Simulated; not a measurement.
# Sn6Ge2, a composed functional: a self-consistent calculation at fixed positions

Program: an electronic-structure code (development build), plane waves with its own PAW datasets. The cell is a known structure type with other elements put in, then strained and with its atoms displaced. It was generated, and needn't be a real material.

## Input

Lengths are in Å, energies in eV and positions fractional. Keys for the starting density, mixing and convergence are left out.

```yaml
crystal:
  lattice:
    - [5.538923, -0.01317, 0.015321]
    - [-0.01317, 5.553945, -0.011433]
    - [0.015321, -0.011433, 5.547747]
  atoms:
    - { symbol: Sn, position: [0.257243, 0.007375, 0.500955] }
    - { symbol: Sn, position: [0.506661, 0.726776, 0.983646] }
    - { symbol: Sn, position: [0.736008, 4.7e-05, 0.515047] }
    - { symbol: Sn, position: [0.509174, 0.248527, 0.0118] }
    - { symbol: Sn, position: [0.007082, 0.492446, 0.743734] }
    - { symbol: Sn, position: [0.007462, 0.495852, 0.232777] }
    - { symbol: Ge, position: [0.988984, 0.976595, 0.004492] }
    - { symbol: Ge, position: [0.510258, 0.496113, 0.505441] }
kpoints:
  mp_grid: { grid: [3, 3, 3], shift: [0.0, 0.0, 0.5] }
magnetization:
  spin_polarized: false
scf:
  occupations: { method: fermi_dirac }
  lower_state_search: "off"
hamiltonian:
  pseudopotentials: { kind: paw }
  xc:
    exchange: { pbe: { weight: 1.0, kappa: 0.847, mu: 0.1064 } }
    correlation: pbe
basis:
  ecutwfc: 420
```

## Result

- Free energy: -44025.4923 eV per cell, -5503.1865 eV per atom (its zero depends on the PAW datasets)
- Energy extrapolated to zero smearing: -44025.4352 eV per cell
- Valence electrons: 112
- k-points at the start of the run: 14
- Spin: not polarised

Electrons near each atom are the smooth valence density's integral over a sphere (radii in Å: Sn 1.40, Ge 1.40). The spheres may overlap, only waves up to 11 Å⁻¹ are summed, and the values aren't ionic charges.

| Atom | Electrons |
|---|---|
| Sn 1 | 12.31 |
| Sn 2 | 12.32 |
| Sn 3 | 12.32 |
| Sn 4 | 12.31 |
| Sn 5 | 12.33 |
| Sn 6 | 12.33 |
| Ge 7 | 12.78 |
| Ge 8 | 12.81 |

Long-wave Fourier components of the smooth valence density, as its integral over the cell times exp(-iG·r), in electrons:

| h k l | d, Å | Re | Im |
|---|---|---|---|
| 0 1 0 | 5.554 | -1.71 | -0.02 |
| 0 0 1 | 5.548 | 0.76 | 1.63 |
| 1 0 0 | 5.539 | -1.53 | 1.69 |
| 0 1 -1 | 3.933 | 1.59 | 2.09 |
| 1 -1 0 | 3.931 | 2.50 | -0.39 |
| 1 0 1 | 3.930 | 3.37 | 0.06 |
| 0 1 1 | 3.917 | -1.33 | 2.31 |
| 1 1 0 | 3.913 | 1.68 | 2.13 |
| 1 0 -1 | 3.909 | 5.17 | 2.06 |
| 1 -1 1 | 3.218 | -1.22 | 0.22 |
| 1 1 1 | 3.199 | 3.06 | 2.65 |
| 1 -1 -1 | 3.197 | 3.60 | -0.10 |
| 1 1 -1 | 3.196 | 0.99 | 2.64 |
| 0 2 0 | 2.777 | 33.4 | 1.21 |

This state isn't known to be the ground state.
